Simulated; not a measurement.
# Ge7RuAg8Ba4, r2SCAN: a self-consistent calculation at fixed positions

Program: an electronic-structure code (development build), plane waves with its own PAW datasets. The cell is a crystal's, with a point defect. It was generated, and needn't be a real material.

## Input

Lengths are in Å, energies in eV and positions fractional. Keys for the starting density, mixing and convergence are left out.

```yaml
crystal:
  lattice:
    - [2.354317, 6.99772, 5.476702]
    - [6.984647, -2.312421, 5.484348]
    - [2.336474, 2.342651, -5.482011]
  atoms:
    - { symbol: Ge, position: [0.188365, 0.092024, 0.542415] }
    - { symbol: Ge, position: [0.200071, 0.600158, 0.027146] }
    - { symbol: Ge, position: [0.684125, 0.349473, 0.283012] }
    - { symbol: Ge, position: [0.69573, 0.842239, 0.770315] }
    - { symbol: Ru, position: [0.309234, 0.151453, 0.227379] }
    - { symbol: Ge, position: [0.314668, 0.649466, 0.714937] }
    - { symbol: Ge, position: [0.813487, 0.410649, 0.983986] }
    - { symbol: Ge, position: [0.805439, 0.902648, 0.47292] }
    - { symbol: Ag, position: [0.385136, 0.434211, 0.29594] }
    - { symbol: Ag, position: [0.375872, 0.941488, 0.818716] }
    - { symbol: Ag, position: [0.869389, 0.197912, 0.5766] }
    - { symbol: Ag, position: [0.88274, 0.679723, 0.06854] }
    - { symbol: Ag, position: [0.123426, 0.319929, 0.929553] }
    - { symbol: Ag, position: [0.128658, 0.812524, 0.431597] }
    - { symbol: Ag, position: [0.624882, 0.056666, 0.201911] }
    - { symbol: Ag, position: [0.620272, 0.549019, 0.677297] }
    - { symbol: Ba, position: [0.0063, 0.993041, 0.986267] }
    - { symbol: Ba, position: [0.991599, 0.50975, 0.500083] }
    - { symbol: Ba, position: [0.493035, 0.247845, 0.748915] }
    - { symbol: Ba, position: [0.496681, 0.747469, 0.245106] }
kpoints:
  mp_grid: { grid: [2, 3, 3], shift: [0.0, 0.5, 0.0] }
magnetization:
  spin_polarized: false
scf:
  occupations: { method: fermi_dirac }
  lower_state_search: "off"
hamiltonian:
  pseudopotentials: { kind: paw }
  xc: r2scan
basis:
  ecutwfc: 500
```

## Result

- Free energy: -120704.1962 eV per cell, -6035.2098 eV per atom (its zero depends on the PAW datasets)
- Energy extrapolated to zero smearing: -120703.9959 eV per cell
- Valence electrons: 306
- k-points at the start of the run: 10
- Spin: not polarised

Electrons near each atom are the smooth valence density's integral over a sphere (radii in Å: Ge 1.40, Ru 1.40, Ag 1.40, Ba 1.40). The spheres may overlap, only waves up to 11 Å⁻¹ are summed, and the values aren't ionic charges.

| Atom | Electrons |
|---|---|
| Ge 1 | 12.92 |
| Ge 2 | 12.92 |
| Ge 3 | 12.94 |
| Ge 4 | 12.86 |
| Ru 5 | 14.92 |
| Ge 6 | 12.92 |
| Ge 7 | 12.91 |
| Ge 8 | 12.93 |
| Ag 9 | 18.14 |
| Ag 10 | 18.11 |
| Ag 11 | 18.07 |
| Ag 12 | 18.09 |
| Ag 13 | 18.12 |
| Ag 14 | 18.10 |
| Ag 15 | 18.09 |
| Ag 16 | 18.12 |
| Ba 17 | 7.35 |
| Ba 18 | 7.36 |
| Ba 19 | 7.35 |
| Ba 20 | 7.36 |

Long-wave Fourier components of the smooth valence density, as its integral over the cell times exp(-iG·r), in electrons:

| h k l | d, Å | Re | Im |
|---|---|---|---|
| 1 0 0 | 8.577 | -2.97 | -2.01 |
| 0 1 0 | 8.172 | -2.24 | -1.16 |
| 1 1 0 | 7.256 | -0.24 | -0.65 |
| 0 0 1 | 6.051 | -1.09 | -1.40 |
| 0 1 -1 | 5.756 | -4.66 | -0.15 |
| 1 1 -1 | 5.481 | -99.4 | -1.53 |
| 1 -1 0 | 5.120 | -1.01 | -5.29 |
| 1 0 -1 | 5.001 | 2.26 | -8.60 |
| 1 0 1 | 4.890 | 2.49 | -1.10 |
| 2 1 0 | 4.463 | -4.51 | -2.88 |
| 1 -1 1 | 4.293 | -46.1 | 2.18 |
| 1 2 0 | 4.290 | -50.8 | 1.28 |
| 2 0 0 | 4.288 | -42.5 | 2.58 |
| 0 1 1 | 4.288 | -40.1 | 1.03 |

This state isn't known to be the ground state.
